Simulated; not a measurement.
# Sn2PrNi2, r2SCAN: a self-consistent calculation at fixed positions

Program: an electronic-structure code (development build), plane waves with its own PAW datasets. The cell matches entry 1539406 of the Crystallography Open Database, at 1.007 times its volume per atom.

## Input

Lengths are in Å, energies in eV and positions fractional. Keys for the starting density, mixing and convergence are left out.

```yaml
crystal:
  lattice:
    - [0.0, 4.439947, 0.0]
    - [4.439947, 0.0, 0.0]
    - [2.219973, 2.219973, -5.077519]
  atoms:
    - { symbol: Sn, position: [0.375, 0.375, 0.25] }
    - { symbol: Sn, position: [0.625, 0.625, 0.75] }
    - { symbol: Pr, position: [0.0, 0.0, 0.0] }
    - { symbol: Ni, position: [0.75, 0.25, 0.5] }
    - { symbol: Ni, position: [0.25, 0.75, 0.5] }
kpoints:
  mp_grid: { grid: [5, 5, 4], shift: [0.0, 0.0, 0.5] }
magnetization:
  spin_polarized: false
scf:
  occupations: { method: fermi_dirac, width: 0.0208 }
  lower_state_search: standard
hamiltonian:
  pseudopotentials: { kind: paw }
  xc: r2scan
basis:
  ecutwfc: 500
```

## Result

- Free energy: -30717.0303 eV per cell, -6143.4061 eV per atom (its zero depends on the PAW datasets)
- Energy extrapolated to zero smearing: -30717.0185 eV per cell
- Valence electrons: 77
- k-points at the start of the run: 30
- Spin: not polarised

Electrons near each atom are the smooth valence density's integral over a sphere (radii in Å: Sn 1.40, Pr 1.40, Ni 1.38). The spheres may overlap, only waves up to 11 Å⁻¹ are summed, and the values aren't ionic charges.

| Atom | Electrons |
|---|---|
| Sn 1 | 12.58 |
| Sn 2 | 12.58 |
| Pr 3 | 10.32 |
| Ni 4 | 17.68 |
| Ni 5 | 17.68 |

Long-wave Fourier components of the smooth valence density, as its integral over the cell times exp(-iG·r), in electrons:

| h k l | d, Å | Re | Im |
|---|---|---|---|
| 0 0 1 | 5.077 | -23.2 | 0.00 |
| 0 1 0 | 4.068 | -6.52 | 0.00 |
| 1 0 0 | 4.068 | -6.52 | 0.00 |
| 0 1 1 | 4.068 | -6.52 | 0.00 |
| 1 0 1 | 4.068 | -6.52 | 0.00 |
| 1 1 1 | 3.139 | -5.13 | 0.00 |
| 1 -1 0 | 3.139 | -5.13 | 0.00 |
| 0 1 -1 | 2.692 | 15.1 | 0.00 |
| 1 0 -1 | 2.692 | 15.1 | 0.00 |
| 0 1 2 | 2.692 | 15.1 | 0.00 |
| 1 0 2 | 2.692 | 15.1 | 0.00 |
| 1 1 0 | 2.670 | 30.3 | 0.00 |
| 1 -1 1 | 2.670 | 30.3 | 0.00 |
| 1 -1 -1 | 2.670 | 30.3 | 0.00 |

This state isn't known to be the ground state.
